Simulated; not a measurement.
# Sr2Cl4O8, a composed functional: a self-consistent calculation at fixed positions

Program: an electronic-structure code (development build), plane waves with its own PAW datasets. The cell is a slab in vacuum. It was generated, and needn't be a real material.

## Input

Lengths are in Å, energies in eV and positions fractional. Keys for the starting density, mixing and convergence are left out.

```yaml
crystal:
  lattice:
    - [7.1304, 0.0, 0.0]
    - [0.049743, 6.028622, 0.0]
    - [0.0, 0.0, 22.20536271]
  atoms:
    - { symbol: Sr, position: [0.477024, 0.768041, 0.38279042] }
    - { symbol: Sr, position: [0.695544, 0.273762, 0.50679035] }
    - { symbol: Cl, position: [0.998697, 0.760471, 0.46457693] }
    - { symbol: Cl, position: [0.4174, 0.77539, 0.55495026] }
    - { symbol: Cl, position: [0.220719, 0.260449, 0.42654441] }
    - { symbol: Cl, position: [0.167715, 0.282473, 0.58579056] }
    - { symbol: O, position: [0.814567, 0.896385, 0.44891848] }
    - { symbol: O, position: [0.573864, 0.917914, 0.56835151] }
    - { symbol: O, position: [0.471592, 0.610823, 0.49330601] }
    - { symbol: O, position: [0.912108, 0.599359, 0.52528126] }
    - { symbol: O, position: [0.3798, 0.124159, 0.45407276] }
    - { symbol: O, position: [0.986997, 0.130908, 0.56850326] }
    - { symbol: O, position: [0.743171, 0.393904, 0.40407166] }
    - { symbol: O, position: [0.663234, 0.41081, 0.61720959] }
kpoints:
  mp_grid: { grid: [3, 3, 1], shift: [0.5, 0.0, 0.0] }
magnetization:
  spin_polarized: false
scf:
  occupations: { method: methfessel_paxton, width: 0.1961 }
  lower_state_search: "off"
hamiltonian:
  pseudopotentials: { kind: paw }
  xc: { exchange: { pbe: 0.81, b88: 0.19 }, correlation: pbe }
efield:
  axis: 3
  dipole_correction: true
  amplitude: 0.18
basis:
  ecutwfc: 420
```

## Result

- Free energy: -15936.6464 eV per cell, -1138.3319 eV per atom (its zero depends on the PAW datasets)
- Energy extrapolated to zero smearing: -15936.6118 eV per cell
- Valence electrons: 96
- k-points at the start of the run: 5
- Spin: not polarised

Electrons near each atom are the smooth valence density's integral over a sphere (radii in Å: Sr 1.40, Cl 1.28, O 0.95). The spheres may overlap, only waves up to 11 Å⁻¹ are summed, and the values aren't ionic charges.

| Atom | Electrons |
|---|---|
| Sr 1 | 7.89 |
| Sr 2 | 8.05 |
| Cl 3 | 6.81 |
| Cl 4 | 7.36 |
| Cl 5 | 6.88 |
| Cl 6 | 6.42 |
| O 7 | 5.70 |
| O 8 | 5.87 |
| O 9 | 5.58 |
| O 10 | 5.46 |
| O 11 | 5.83 |
| O 12 | 5.55 |
| O 13 | 5.35 |
| O 14 | 5.18 |

Long-wave Fourier components of the smooth valence density, as its integral over the cell times exp(-iG·r), in electrons:

| h k l | d, Å | Re | Im |
|---|---|---|---|
| 0 0 1 | 22.205 | -85.9 | -2.02 |
| 0 0 2 | 11.103 | 59.8 | 2.71 |
| 0 0 3 | 7.402 | -28.4 | -1.77 |
| 1 0 0 | 7.130 | -11.0 | 9.87 |
| 1 0 1 | 6.789 | 7.35 | -5.89 |
| 1 0 -1 | 6.789 | 9.79 | -11.8 |
| 0 1 0 | 6.029 | -1.82 | -2.23 |
| 1 0 2 | 6.000 | -1.08 | 2.33 |
| 1 0 -2 | 6.000 | -4.43 | 10.3 |
| 0 1 1 | 5.818 | 5.78 | 0.77 |
| 0 1 -1 | 5.818 | -3.98 | 2.41 |
| 0 0 4 | 5.551 | 2.35 | 0.08 |
| 0 1 2 | 5.298 | -5.51 | 1.20 |
| 0 1 -2 | 5.298 | 7.63 | -0.70 |

This state isn't known to be the ground state.
